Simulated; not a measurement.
# Cs2Ni2Br6, PBE: a self-consistent calculation at fixed positions

Program: an electronic-structure code (development build), plane waves with its own PAW datasets. The cell is strained, with displaced atoms. It was generated, and needn't be a real material.

## Input

Lengths are in Å, energies in eV and positions fractional. Keys for the starting density, mixing and convergence are left out.

```yaml
crystal:
  lattice:
    - [7.48476, 0.006063, -0.003311]
    - [-3.737129, 6.487324, -0.01202]
    - [-0.002763, -0.01318, 6.262824]
  atoms:
    - { symbol: Cs, position: [0.35615, 0.678135, 0.774753] }
    - { symbol: Cs, position: [0.647651, 0.340751, 0.238196] }
    - { symbol: Ni, position: [0.004615, 0.021695, 0.010624] }
    - { symbol: Ni, position: [0.018777, 0.985472, 0.491406] }
    - { symbol: Br, position: [0.164413, 0.287957, 0.249238] }
    - { symbol: Br, position: [0.854902, 0.165706, 0.728098] }
    - { symbol: Br, position: [0.670413, 0.825074, 0.216989] }
    - { symbol: Br, position: [0.862816, 0.708883, 0.725965] }
    - { symbol: Br, position: [0.16909, 0.815691, 0.231677] }
    - { symbol: Br, position: [0.301853, 0.153824, 0.781417] }
kpoints:
  mp_grid: { grid: [3, 3, 3], shift: [0.5, 0.5, 0.0] }
magnetization:
  spin_polarized: false
scf:
  occupations: { method: cold, width: 0.1646 }
  lower_state_search: "off"
hamiltonian:
  pseudopotentials: { kind: paw }
  xc: pbe
basis:
  ecutwfc: 420
```

## Result

- Free energy: -39728.1620 eV per cell, -3972.8162 eV per atom (its zero depends on the PAW datasets)
- Energy extrapolated to zero smearing: -39728.1454 eV per cell
- Valence electrons: 96
- k-points at the start of the run: 14
- Spin: not polarised

Electrons near each atom are the smooth valence density's integral over a sphere (radii in Å: Cs 1.40, Ni 1.38, Br 1.40). The spheres may overlap, only waves up to 11 Å⁻¹ are summed, and the values aren't ionic charges.

| Atom | Electrons |
|---|---|
| Cs 1 | 6.69 |
| Cs 2 | 6.69 |
| Ni 3 | 17.45 |
| Ni 4 | 17.34 |
| Br 5 | 6.16 |
| Br 6 | 6.07 |
| Br 7 | 6.07 |
| Br 8 | 6.11 |
| Br 9 | 6.05 |
| Br 10 | 6.11 |

Long-wave Fourier components of the smooth valence density, as the integral over the cell of the density times exp(-iG·r), in electrons:

| h k l | d, Å | Re | Im |
|---|---|---|---|
| 0 1 0 | 6.490 | 35.0 | 0.39 |
| 1 0 0 | 6.489 | 33.5 | -3.80 |
| 1 -1 0 | 6.479 | 36.1 | -1.73 |
| 0 0 1 | 6.263 | 2.87 | -2.14 |
| 0 1 -1 | 4.516 | 2.32 | -2.29 |
| 1 0 -1 | 4.513 | -3.27 | -0.56 |
| 1 -1 1 | 4.506 | -2.76 | 3.15 |
| 1 -1 -1 | 4.500 | 3.53 | 6.66 |
| 1 0 1 | 4.500 | -0.84 | -0.53 |
| 0 1 1 | 4.497 | -1.52 | -3.07 |
| 1 1 0 | 3.749 | 30.4 | -4.25 |
| 1 -2 0 | 3.743 | 29.8 | 2.05 |
| 2 -1 0 | 3.742 | 29.1 | -3.89 |
| 0 2 0 | 3.245 | 11.0 | -1.78 |

This state isn't known to be the ground state. Spin polarisation was switched off, and a magnetic state may lie much lower.
